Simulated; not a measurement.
# Co2O6La2, r2SCAN: a self-consistent calculation at fixed positions

Program: an electronic-structure code (development build), plane waves with its own PAW datasets. The cell is a known structure type with other elements put in, at an estimated volume. It was generated, and needn't be a real material.

## Input

Lengths are in Å, energies in eV and positions fractional. Keys for the starting density, mixing and convergence are left out.

```yaml
crystal:
  lattice:
    - [3.84156366, 0.0, 0.0]
    - [0.0, 3.84156366, 0.0]
    - [0.0, 0.0, 7.68312733]
  atoms:
    - { symbol: Co, position: [0.0, 0.0, 0.0], spin: 4.0 }
    - { symbol: Co, position: [0.0, 0.0, 0.5], spin: 4.0 }
    - { symbol: O, position: [0.5, 0.0, 0.0] }
    - { symbol: O, position: [0.5, 0.0, 0.5] }
    - { symbol: O, position: [0.0, 0.5, 0.0] }
    - { symbol: O, position: [0.0, 0.5, 0.5] }
    - { symbol: O, position: [0.0, 0.0, 0.25] }
    - { symbol: O, position: [0.0, 0.0, 0.75] }
    - { symbol: La, position: [0.5, 0.5, 0.25] }
    - { symbol: La, position: [0.5, 0.5, 0.75] }
kpoints:
  mp_grid: { grid: [5, 5, 3], shift: [0.5, 0.5, 0.0] }
magnetization:
  spin_polarized: true
scf:
  occupations: { method: fermi_dirac }
hamiltonian:
  pseudopotentials: { kind: paw }
  xc: r2scan
basis:
  ecutwfc: 500
```

## Result

- Free energy: -26213.5363 eV per cell, -2621.3536 eV per atom (its zero depends on the PAW datasets)
- Energy extrapolated to zero smearing: -26213.5313 eV per cell
- Valence electrons: 92
- k-points at the start of the run: 38 (the crystal's symmetry wasn't imposed)
- Spin: collinear, with every site's spin moment under 0.01 μB

Electrons near each atom are the smooth valence density's integral over a sphere (radii in Å: Co 1.39, O 0.95, La 1.40). The spheres may overlap, only waves up to 11 Å⁻¹ are summed, and the values aren't ionic charges.

| Atom | Electrons |
|---|---|
| Co 1 | 17.75 |
| Co 2 | 17.75 |
| O 3 | 5.75 |
| O 4 | 5.75 |
| O 5 | 5.75 |
| O 6 | 5.75 |
| O 7 | 5.74 |
| O 8 | 5.74 |
| La 9 | 8.02 |
| La 10 | 8.02 |

Long-wave Fourier components of the smooth valence density, as its integral over the cell times exp(-iG·r), in electrons:

| h k l | d, Å | Re | Im |
|---|---|---|---|
| 0 0 2 | 3.842 | 26.5 | 0.00 |
| 0 1 0 | 3.842 | 26.4 | 0.00 |
| 1 0 0 | 3.842 | 26.4 | 0.00 |
| 0 1 2 | 2.716 | 21.7 | 0.00 |
| 0 1 -2 | 2.716 | 21.7 | 0.00 |
| 1 0 2 | 2.716 | 21.7 | 0.00 |
| 1 0 -2 | 2.716 | 21.7 | 0.00 |
| 1 1 0 | 2.716 | 21.7 | 0.00 |
| 1 -1 0 | 2.716 | 21.7 | 0.00 |
| 1 1 2 | 2.218 | -4.17 | 0.00 |
| 1 1 -2 | 2.218 | -4.17 | 0.00 |
| 1 -1 2 | 2.218 | -4.18 | 0.00 |
| 1 -1 -2 | 2.218 | -4.18 | 0.00 |
| 0 0 4 | 1.921 | 37.8 | 0.00 |

This state isn't known to be the ground state.
